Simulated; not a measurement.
# Se2IrRb, r2SCAN: a self-consistent calculation at fixed positions

Program: an electronic-structure code (development build), plane waves with its own PAW datasets. The cell is a known structure type with other elements put in, then strained and with its atoms displaced. It was generated, and needn't be a real material.

## Input

Lengths are in Å, energies in eV and positions fractional. Keys for the starting density, mixing and convergence are left out.

```yaml
crystal:
  lattice:
    - [2.044508, 3.64153, 0.004881]
    - [-2.134199, 3.693313, 0.0148]
    - [0.011628, -2.42402, 7.811576]
  atoms:
    - { symbol: Se, position: [0.241848, 0.24, 0.705145] }
    - { symbol: Se, position: [0.761625, 0.768051, 0.303595] }
    - { symbol: Ir, position: [0.509239, 0.495312, 0.503446] }
    - { symbol: Rb, position: [0.987755, 0.982274, 0.994703] }
kpoints:
  mp_grid: { grid: [5, 5, 3], shift: [0.5, 0.5, 0.0] }
magnetization:
  spin_polarized: false
scf:
  occupations: { method: fermi_dirac }
  lower_state_search: "off"
hamiltonian:
  pseudopotentials: { kind: paw }
  xc: r2scan
basis:
  ecutwfc: 500
```

## Result

- Free energy: -26183.5295 eV per cell, -6545.8824 eV per atom (its zero depends on the PAW datasets)
- Energy extrapolated to zero smearing: -26183.5279 eV per cell
- Valence electrons: 58
- k-points at the start of the run: 38
- Spin: not polarised

Electrons near each atom are the smooth valence density's integral over a sphere (radii in Å: Se 1.40, Ir 1.40, Rb 1.40). The spheres may overlap, only waves up to 11 Å⁻¹ are summed, and the values aren't ionic charges.

| Atom | Electrons |
|---|---|
| Se 1 | 14.85 |
| Se 2 | 14.83 |
| Ir 3 | 15.33 |
| Rb 4 | 7.47 |

Long-wave Fourier components of the smooth valence density, as its integral over the cell times exp(-iG·r), in electrons:

| h k l | d, Å | Re | Im |
|---|---|---|---|
| 0 0 1 | 7.818 | -17.1 | 0.85 |
| 0 0 2 | 3.909 | -2.92 | 0.96 |
| 0 1 0 | 3.629 | -4.36 | 0.17 |
| 1 1 -1 | 3.620 | -2.69 | 0.85 |
| 1 0 0 | 3.550 | -4.89 | 1.02 |
| 1 1 0 | 3.505 | -7.37 | 1.46 |
| 0 1 -1 | 3.495 | -7.01 | 0.92 |
| 1 0 -1 | 3.436 | -6.87 | -0.58 |
| 0 1 1 | 3.120 | 35.1 | -0.37 |
| 1 1 -2 | 3.101 | 34.3 | 1.05 |
| 1 0 1 | 3.061 | 34.8 | -1.12 |
| 1 1 1 | 2.896 | 3.65 | 0.75 |
| 0 1 -2 | 2.881 | 5.09 | -0.19 |
| 1 0 -2 | 2.854 | 5.51 | 0.68 |

This state isn't known to be the ground state.
